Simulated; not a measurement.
# P8Pa6, r2SCAN: a self-consistent calculation at fixed positions

Program: an electronic-structure code (development build), plane waves with its own PAW datasets. The cell is strained, with displaced atoms. It was generated, and needn't be a real material.

## Input

Lengths are in Å, energies in eV and positions fractional. Keys for the starting density, mixing and convergence are left out.

```yaml
crystal:
  lattice:
    - [-4.365234, 4.297451, 4.296931]
    - [4.302152, -4.204466, 4.140864]
    - [4.19201, 4.031242, -4.203946]
  atoms:
    - { symbol: P, position: [0.155221, 0.146121, 0.169326] }
    - { symbol: P, position: [0.829295, 0.486448, 0.002049] }
    - { symbol: P, position: [0.513903, 0.030977, 0.344425] }
    - { symbol: P, position: [0.998337, 0.84926, 0.485843] }
    - { symbol: P, position: [0.318181, 0.473133, 0.990535] }
    - { symbol: P, position: [0.640004, 0.627904, 0.668801] }
    - { symbol: P, position: [0.0504, 0.337187, 0.532728] }
    - { symbol: P, position: [0.496393, 0.000815, 0.815707] }
    - { symbol: Pa, position: [0.215943, 0.60752, 0.360734] }
    - { symbol: Pa, position: [0.371719, 0.240464, 0.626852] }
    - { symbol: Pa, position: [0.742173, 0.862266, 0.112732] }
    - { symbol: Pa, position: [0.113219, 0.770018, 0.883085] }
    - { symbol: Pa, position: [0.62217, 0.392795, 0.251667] }
    - { symbol: Pa, position: [0.871548, 0.135455, 0.72398] }
kpoints:
  mp_grid: { grid: [3, 3, 3], shift: [0.0, 0.5, 0.5] }
magnetization:
  spin_polarized: false
scf:
  occupations: { method: gaussian, width: 0.0404 }
  lower_state_search: "off"
hamiltonian:
  pseudopotentials: { kind: paw }
  xc: r2scan
basis:
  ecutwfc: 500
```

## Result

- Free energy: -88035.5159 eV per cell, -6288.2511 eV per atom (its zero depends on the PAW datasets)
- Energy extrapolated to zero smearing: -88035.5071 eV per cell
- Valence electrons: 118
- k-points at the start of the run: 14
- Spin: not polarised

Electrons near each atom are the smooth valence density's integral over a sphere (radii in Å: P 1.39, Pa 1.40). The spheres may overlap, only waves up to 11 Å⁻¹ are summed, and the values aren't ionic charges.

| Atom | Electrons |
|---|---|
| P 1 | 4.75 |
| P 2 | 4.80 |
| P 3 | 4.74 |
| P 4 | 4.81 |
| P 5 | 4.74 |
| P 6 | 4.76 |
| P 7 | 4.82 |
| P 8 | 4.68 |
| Pa 9 | 9.65 |
| Pa 10 | 9.83 |
| Pa 11 | 9.66 |
| Pa 12 | 9.62 |
| Pa 13 | 9.65 |
| Pa 14 | 9.71 |

Long-wave Fourier components of the smooth valence density, as the integral over the cell of the density times exp(-iG·r), in electrons:

| h k l | d, Å | Re | Im |
|---|---|---|---|
| 1 -1 0 | 6.068 | 2.74 | -2.91 |
| 1 0 -1 | 6.026 | -0.48 | 1.96 |
| 1 0 0 | 5.990 | 1.74 | -0.66 |
| 0 1 0 | 5.941 | -0.78 | -2.24 |
| 0 1 -1 | 5.861 | -3.31 | 1.56 |
| 0 0 1 | 5.824 | -0.68 | 0.53 |
| 1 -1 -1 | 4.244 | 1.61 | -1.08 |
| 1 1 -1 | 4.218 | -1.84 | -1.81 |
| 1 -1 1 | 4.161 | -0.14 | -1.64 |
| 2 -1 -1 | 3.529 | -7.37 | 8.79 |
| 2 0 -1 | 3.506 | 6.54 | -11.3 |
| 2 -1 0 | 3.498 | -5.58 | 12.7 |
| 1 -2 0 | 3.469 | 1.66 | 9.60 |
| 1 -2 1 | 3.430 | -1.92 | -15.3 |

This state isn't known to be the ground state.
